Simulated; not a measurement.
# Ga4Li4S8, PBE: a self-consistent calculation at fixed positions

Program: an electronic-structure code (development build), plane waves with its own PAW datasets. The cell is a slab in vacuum. It was generated, and needn't be a real material.

## Input

Lengths are in Å, energies in eV and positions fractional. Keys for the starting density, mixing and convergence are left out.

```yaml
crystal:
  lattice:
    - [6.469958, 0.0, 0.0]
    - [0.208592, -7.915608, 0.0]
    - [0.0, 0.0, 19.36673286]
  atoms:
    - { symbol: Ga, position: [0.619946, 0.86361, 0.43698978] }
    - { symbol: Ga, position: [0.124047, 0.120874, 0.38607665] }
    - { symbol: Ga, position: [0.128629, 0.359775, 0.56180051] }
    - { symbol: Ga, position: [0.619911, 0.624391, 0.61071652] }
    - { symbol: Li, position: [0.107785, 0.86777, 0.55895479] }
    - { symbol: Li, position: [0.609592, 0.111325, 0.61499564] }
    - { symbol: Li, position: [0.623799, 0.372852, 0.44223988] }
    - { symbol: Li, position: [0.117125, 0.61406, 0.38510969] }
    - { symbol: S, position: [0.991197, 0.879681, 0.43587235] }
    - { symbol: S, position: [0.479695, 0.121553, 0.39109203] }
    - { symbol: S, position: [0.480931, 0.37959, 0.56541259] }
    - { symbol: S, position: [0.996125, 0.600984, 0.61032431] }
    - { symbol: S, position: [0.506078, 0.634031, 0.38246558] }
    - { symbol: S, position: [0.000929, 0.359666, 0.44669053] }
    - { symbol: S, position: [0.006454, 0.126754, 0.61753442] }
    - { symbol: S, position: [0.497865, 0.854356, 0.55304165] }
kpoints:
  mp_grid: { grid: [3, 3, 1], shift: [0.0, 0.5, 0.0] }
magnetization:
  spin_polarized: false
scf:
  occupations: { method: fermi_dirac }
hamiltonian:
  pseudopotentials: { kind: paw }
  xc: pbe
basis:
  ecutwfc: 420
efield:
  axis: 3
  dipole_correction: true
```

## Result

- Free energy: -23179.0069 eV per cell, -1448.6879 eV per atom (its zero depends on the PAW datasets)
- Energy extrapolated to zero smearing: -23178.9637 eV per cell
- Valence electrons: 112
- k-points at the start of the run: 5
- Spin: not polarised

Electrons near each atom are the smooth valence density's integral over a sphere (radii in Å: Ga 1.40, Li 1.40, S 1.32). The spheres may overlap, only waves up to 11 Å⁻¹ are summed, and the values aren't ionic charges.

| Atom | Electrons |
|---|---|
| Ga 1 | 12.09 |
| Ga 2 | 11.95 |
| Ga 3 | 12.21 |
| Ga 4 | 11.92 |
| Li 5 | 2.77 |
| Li 6 | 2.57 |
| Li 7 | 2.76 |
| Li 8 | 2.60 |
| S 9 | 5.31 |
| S 10 | 5.29 |
| S 11 | 5.35 |
| S 12 | 5.28 |
| S 13 | 5.29 |
| S 14 | 5.33 |
| S 15 | 5.26 |
| S 16 | 5.35 |

Long-wave Fourier components of the smooth valence density, as its integral over the cell times exp(-iG·r), in electrons:

| h k l | d, Å | Re | Im |
|---|---|---|---|
| 0 0 1 | 19.367 | -92.9 | -0.19 |
| 0 0 2 | 9.683 | 45.9 | 0.12 |
| 0 1 0 | 7.916 | -0.04 | -0.17 |
| 0 1 1 | 7.327 | -1.48 | -14.1 |
| 0 1 -1 | 7.327 | 1.75 | 14.2 |
| 1 0 0 | 6.468 | -0.46 | -1.54 |
| 0 0 3 | 6.456 | 5.61 | 0.23 |
| 1 0 1 | 6.135 | -4.31 | 2.02 |
| 1 0 -1 | 6.135 | 5.27 | 0.36 |
| 0 1 2 | 6.129 | 0.91 | 22.9 |
| 0 1 -2 | 6.129 | -1.59 | -22.6 |
| 1 0 2 | 5.378 | 4.31 | -0.98 |
| 1 0 -2 | 5.378 | -5.24 | 0.24 |
| 1 1 0 | 5.074 | -18.1 | -21.2 |

This state isn't known to be the ground state.
